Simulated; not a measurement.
# Hf2Ni2Sn2, r2SCAN: a self-consistent calculation at fixed positions

Program: an electronic-structure code (development build), plane waves with its own PAW datasets. The cell is strained, with displaced atoms. It was generated, and needn't be a real material.

## Input

Lengths are in Å, energies in eV and positions fractional. Keys for the starting density, mixing and convergence are left out.

```yaml
crystal:
  lattice:
    - [-3.061094, -0.061826, 3.142596]
    - [3.048235, -0.107424, 3.129736]
    - [-0.045597, 6.201806, -0.16925]
  atoms:
    - { symbol: Hf, position: [0.982839, 0.993403, 0.000365] }
    - { symbol: Hf, position: [0.501556, 0.529476, 0.50977] }
    - { symbol: Ni, position: [0.006051, 0.990137, 0.504003] }
    - { symbol: Ni, position: [0.503254, 0.502849, 0.996605] }
    - { symbol: Sn, position: [0.013417, 0.483327, 0.253031] }
    - { symbol: Sn, position: [0.499859, 0.99486, 0.75165] }
kpoints:
  mp_grid: { grid: [4, 4, 3], shift: [0.0, 0.5, 0.0] }
magnetization:
  spin_polarized: false
scf:
  occupations: { method: fermi_dirac }
  lower_state_search: "off"
hamiltonian:
  pseudopotentials: { kind: paw }
  xc: r2scan
basis:
  ecutwfc: 500
```

## Result

- Free energy: -55232.1940 eV per cell, -9205.3657 eV per atom (its zero depends on the PAW datasets)
- Energy extrapolated to zero smearing: -55232.1637 eV per cell
- Valence electrons: 116
- k-points at the start of the run: 24
- Spin: not polarised

Electrons near each atom are the smooth valence density's integral over a sphere (radii in Å: Hf 1.40, Ni 1.38, Sn 1.40). The spheres may overlap, only waves up to 11 Å⁻¹ are summed, and the values aren't ionic charges.

| Atom | Electrons |
|---|---|
| Hf 1 | 24.01 |
| Hf 2 | 24.04 |
| Ni 3 | 17.59 |
| Ni 4 | 17.57 |
| Sn 5 | 12.81 |
| Sn 6 | 12.91 |

Long-wave Fourier components of the smooth valence density, as the integral over the cell of the density times exp(-iG·r), in electrons:

| h k l | d, Å | Re | Im |
|---|---|---|---|
| 0 0 1 | 6.194 | -0.06 | 2.15 |
| 1 0 0 | 4.384 | -0.17 | 1.29 |
| 0 1 0 | 4.364 | 0.36 | 5.25 |
| 0 1 -1 | 3.652 | 10.6 | -21.3 |
| 1 0 -1 | 3.626 | 9.46 | 22.9 |
| 1 0 1 | 3.534 | 7.64 | -16.9 |
| 0 1 1 | 3.489 | 7.09 | 13.8 |
| 1 1 0 | 3.133 | 45.9 | -1.48 |
| 0 0 2 | 3.097 | 46.0 | -1.86 |
| 1 -1 0 | 3.054 | 45.7 | 4.70 |
| 1 1 -1 | 2.859 | -0.09 | 3.31 |
| 1 -1 1 | 2.756 | 1.39 | 0.92 |
| 1 1 1 | 2.736 | 0.53 | 6.31 |
| 1 -1 -1 | 2.723 | -0.64 | -1.94 |

This state isn't known to be the ground state. Spin polarisation was switched off, and a magnetic state may lie much lower.
